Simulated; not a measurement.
# Eu2Os3B5, PBE: a self-consistent calculation at fixed positions

Program: an electronic-structure code (development build), plane waves with its own PAW datasets. The cell is strained, with displaced atoms. It was generated, and needn't be a real material.

## Input

Lengths are in Å, energies in eV and positions fractional. Keys for the starting density, mixing and convergence are left out.

```yaml
crystal:
  lattice:
    - [0.018175, 4.125855, -0.007698]
    - [0.595045, -2.070085, 5.306478]
    - [6.790536, -2.033329, -0.070148]
  atoms:
    - { symbol: Eu, position: [0.065646, 0.438038, 0.246215] }
    - { symbol: Eu, position: [0.38148, 0.568402, 0.762345] }
    - { symbol: Os, position: [0.872391, 0.860238, 0.402885] }
    - { symbol: Os, position: [0.595494, 0.130496, 0.599627] }
    - { symbol: B, position: [0.473933, 0.063516, 0.880433] }
    - { symbol: B, position: [0.52987, 0.938239, 0.109545] }
    - { symbol: Os, position: [0.999393, 0.007837, 0.999179] }
    - { symbol: B, position: [0.712414, 0.493634, 0.498143] }
    - { symbol: B, position: [0.354203, 0.974712, 0.325234] }
    - { symbol: B, position: [0.061801, 0.022073, 0.687092] }
kpoints:
  mp_grid: { grid: [5, 4, 3], shift: [0.5, 0.5, 0.0] }
magnetization:
  spin_polarized: false
scf:
  occupations: { method: fermi_dirac }
  lower_state_search: "off"
hamiltonian:
  pseudopotentials: { kind: paw }
  xc: pbe
basis:
  ecutwfc: 420
```

## Result

- Free energy: -52456.9820 eV per cell, -5245.6982 eV per atom (its zero depends on the PAW datasets)
- Energy extrapolated to zero smearing: -52456.1191 eV per cell
- Valence electrons: 97
- k-points at the start of the run: 30
- Spin: not polarised

Electrons near each atom are the smooth valence density's integral over a sphere (radii in Å: Eu 1.40, Os 1.40, B 1.15). The spheres may overlap, only waves up to 11 Å⁻¹ are summed, and the values aren't ionic charges.

| Atom | Electrons |
|---|---|
| Eu 1 | 14.75 |
| Eu 2 | 14.75 |
| Os 3 | 15.24 |
| Os 4 | 15.31 |
| B 5 | 3.36 |
| B 6 | 3.23 |
| Os 7 | 15.04 |
| B 8 | 3.18 |
| B 9 | 3.11 |
| B 10 | 3.10 |

Long-wave Fourier components of the smooth valence density, as its integral over the cell times exp(-iG·r), in electrons:

| h k l | d, Å | Re | Im |
|---|---|---|---|
| 0 0 1 | 6.764 | -8.40 | 0.39 |
| 0 1 0 | 5.309 | 12.1 | 0.29 |
| 0 1 1 | 4.401 | 3.55 | 0.19 |
| 0 1 -1 | 3.983 | -0.80 | -1.53 |
| 1 0 0 | 3.740 | 8.23 | 1.55 |
| 1 -1 -1 | 3.732 | 8.95 | 4.34 |
| 1 -1 0 | 3.676 | 5.40 | 12.5 |
| 1 0 -1 | 3.651 | 5.40 | 12.8 |
| 0 0 2 | 3.382 | -4.28 | 1.39 |
| 0 1 2 | 2.995 | 14.8 | -1.58 |
| 1 0 1 | 2.992 | 11.0 | -32.7 |
| 1 -1 -2 | 2.970 | 12.1 | -32.4 |
| 1 -1 1 | 2.888 | 5.93 | 7.37 |
| 1 0 -2 | 2.860 | 5.22 | 6.29 |

This state isn't known to be the ground state.
